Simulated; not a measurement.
# EuIrAl4Si2, PBE: a self-consistent calculation at fixed positions

Program: an electronic-structure code (development build), plane waves with its own PAW datasets. The cell is disordered. It was generated, and needn't be a real material.

## Input

Lengths are in Å, energies in eV and positions fractional. Keys for the starting density, mixing and convergence are left out.

```yaml
crystal:
  lattice:
    - [5.820962, 0.345619, -0.417636]
    - [-0.280911, 5.340965, 1.09472]
    - [-0.376129, -0.783721, 5.04091]
  atoms:
    - { symbol: Eu, position: [0.623728, 0.494312, 0.040723] }
    - { symbol: Ir, position: [0.895049, 0.990405, 0.186484] }
    - { symbol: Al, position: [0.095013, 0.7494, 0.645928] }
    - { symbol: Al, position: [0.731118, 0.203269, 0.58043] }
    - { symbol: Al, position: [0.519627, 0.789119, 0.505629] }
    - { symbol: Al, position: [0.134359, 0.25817, 0.860927] }
    - { symbol: Si, position: [0.30107, 0.247455, 0.437453] }
    - { symbol: Si, position: [0.153441, 0.608804, 0.162825] }
kpoints:
  mp_grid: { grid: [3, 4, 4], shift: [0.0, 0.0, 0.0] }
magnetization:
  spin_polarized: false
scf:
  occupations: { method: fermi_dirac }
  lower_state_search: "off"
hamiltonian:
  pseudopotentials: { kind: paw }
  xc: pbe
basis:
  ecutwfc: 420
```

## Result

- Free energy: -24116.8013 eV per cell, -3014.6002 eV per atom (its zero depends on the PAW datasets)
- Energy extrapolated to zero smearing: -24116.3771 eV per cell
- Valence electrons: 54
- k-points at the start of the run: 26
- Spin: not polarised

Electrons near each atom are the smooth valence density's integral over a sphere (radii in Å: Eu 1.40, Ir 1.40, Al 1.40, Si 1.40). The spheres may overlap, only waves up to 11 Å⁻¹ are summed, and the values aren't ionic charges.

| Atom | Electrons |
|---|---|
| Eu 1 | 14.80 |
| Ir 2 | 15.79 |
| Al 3 | 1.93 |
| Al 4 | 2.14 |
| Al 5 | 2.00 |
| Al 6 | 2.18 |
| Si 7 | 3.28 |
| Si 8 | 3.43 |

Long-wave Fourier components of the smooth valence density, as its integral over the cell times exp(-iG·r), in electrons:

| h k l | d, Å | Re | Im |
|---|---|---|---|
| 1 0 0 | 5.778 | 2.90 | 13.5 |
| 0 1 0 | 5.452 | -0.70 | -0.63 |
| 0 0 1 | 5.049 | 14.3 | -16.0 |
| 1 0 -1 | 4.126 | -9.84 | 17.3 |
| 1 1 0 | 3.966 | 16.8 | 2.28 |
| 1 -1 0 | 3.965 | 17.1 | -0.35 |
| 0 1 1 | 3.802 | -6.45 | -6.18 |
| 0 1 -1 | 3.614 | -8.67 | 7.49 |
| 1 0 1 | 3.543 | 5.05 | 3.83 |
| 1 -1 -1 | 3.358 | 5.96 | 5.43 |
| 1 1 -1 | 3.226 | 4.89 | 4.92 |
| 1 1 1 | 3.021 | 15.5 | -12.0 |
| 1 -1 1 | 2.924 | 12.1 | -12.8 |
| 2 0 0 | 2.889 | 1.54 | -1.14 |

This state isn't known to be the ground state.
